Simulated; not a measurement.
# Be4Cu4Pd2Co2O4, a composed functional +U: a self-consistent calculation at fixed positions

Program: an electronic-structure code (development build), plane waves with its own PAW datasets. The cell is a stack of two films. It was generated, and needn't be a real material.

## Input

Lengths are in Å, energies in eV and positions fractional. Keys for the starting density, mixing and convergence are left out.

```yaml
crystal:
  lattice:
    - [2.723113, -0.036006, 0.071295]
    - [0.732362, -2.608094, 0.074178]
    - [0.592376, -0.498594, 23.251161]
  atoms:
    - { symbol: Be, position: [0.207037, 0.234399, 0.024165] }
    - { symbol: Be, position: [0.182649, 0.378203, 0.159553] }
    - { symbol: Be, position: [0.232877, 0.319054, 0.271766] }
    - { symbol: Be, position: [0.252676, 0.320701, 0.384836] }
    - { symbol: Cu, position: [0.634784, 0.860988, 0.090871] }
    - { symbol: Cu, position: [0.659882, 0.733447, 0.209734] }
    - { symbol: Cu, position: [0.70004, 0.820275, 0.337005] }
    - { symbol: Cu, position: [0.592261, 0.893989, 0.447803] }
    - { symbol: Pd, position: [0.794375, 0.107476, 0.707779] }
    - { symbol: Pd, position: [0.487979, 0.751122, 0.949805] }
    - { symbol: Co, position: [0.473349, 0.711991, 0.589452] }
    - { symbol: Co, position: [0.111607, 0.402856, 0.821561] }
    - { symbol: O, position: [0.184858, 0.416678, 0.5294] }
    - { symbol: O, position: [0.857191, 0.049177, 0.787919] }
    - { symbol: O, position: [0.851058, 0.079278, 0.614826] }
    - { symbol: O, position: [0.454105, 0.752856, 0.869832] }
kpoints:
  mp_grid: { grid: [7, 7, 1], shift: [0.5, 0.5, 0.5] }
magnetization:
  spin_polarized: false
scf:
  occupations: { method: fermi_dirac }
  lower_state_search: "off"
hamiltonian:
  pseudopotentials: { kind: paw }
  xc:
    exchange: { pbe: { weight: 1.0, kappa: 0.565, mu: 0.1698 } }
    correlation: pbesol
  hubbard:
    projectors: all-electron-ortho-atomic
    sites:
      - { species: Co, l: d, u_eff: 6.44 }
      - { species: Cu, l: d, u_eff: 4.41 }
basis:
  ecutwfc: 420
```

## Result

- Free energy: -53127.0823 eV per cell, -3320.4426 eV per atom (its zero depends on the PAW datasets)
- Energy extrapolated to zero smearing: -53127.0099 eV per cell
- Valence electrons: 178
- k-points at the start of the run: 25
- Spin: not polarised

Electrons near each atom are the smooth valence density's integral over a sphere (radii in Å: Be 1.31, Cu 1.40, Pd 1.40, Co 1.39, O 0.95). The spheres may overlap, only waves up to 11 Å⁻¹ are summed, and the values aren't ionic charges.

| Atom | Electrons |
|---|---|
| Be 1 | 2.16 |
| Be 2 | 2.55 |
| Be 3 | 2.14 |
| Be 4 | 2.87 |
| Cu 5 | 18.79 |
| Cu 6 | 19.18 |
| Cu 7 | 19.17 |
| Cu 8 | 18.54 |
| Pd 9 | 17.56 |
| Pd 10 | 17.64 |
| Co 11 | 18.03 |
| Co 12 | 18.47 |
| O 13 | 5.48 |
| O 14 | 6.00 |
| O 15 | 5.85 |
| O 16 | 5.73 |

Eigenvalues of the Hubbard occupation matrices (for one spin):

- Cu 5 3d: 0.98 0.98 0.99 0.99 0.99
- Cu 6 3d: 0.98 0.98 0.99 0.99 0.99
- Cu 7 3d: 0.98 0.98 0.99 0.99 0.99
- Cu 8 3d: 0.97 0.98 0.99 0.99 0.99
- Co 11 3d: 0.35 0.37 0.98 0.99 0.99
- Co 12 3d: 0.36 0.38 0.98 0.98 0.99

Long-wave Fourier components of the smooth valence density, as its integral over the cell times exp(-iG·r), in electrons:

| h k l | d, Å | Re | Im |
|---|---|---|---|
| 0 0 1 | 23.212 | -5.35 | 6.24 |
| 0 0 2 | 11.606 | -6.36 | 2.13 |
| 0 0 3 | 7.737 | -7.52 | -0.54 |
| 0 0 4 | 5.803 | -11.8 | -4.35 |
| 0 0 5 | 4.643 | 10.1 | 2.36 |
| 0 0 6 | 3.869 | -10.3 | 8.81 |
| 0 0 7 | 3.316 | -12.8 | 0.96 |
| 0 0 8 | 2.901 | -46.6 | 74.5 |
| 1 0 0 | 2.611 | -39.0 | 41.7 |
| 1 0 1 | 2.605 | 25.4 | 15.6 |
| 0 1 0 | 2.596 | 23.0 | 50.5 |
| 0 1 1 | 2.592 | 25.6 | -5.75 |
| 1 0 -1 | 2.583 | -22.4 | -28.1 |
| 0 0 9 | 2.579 | 13.4 | -0.80 |

This state isn't known to be the ground state.
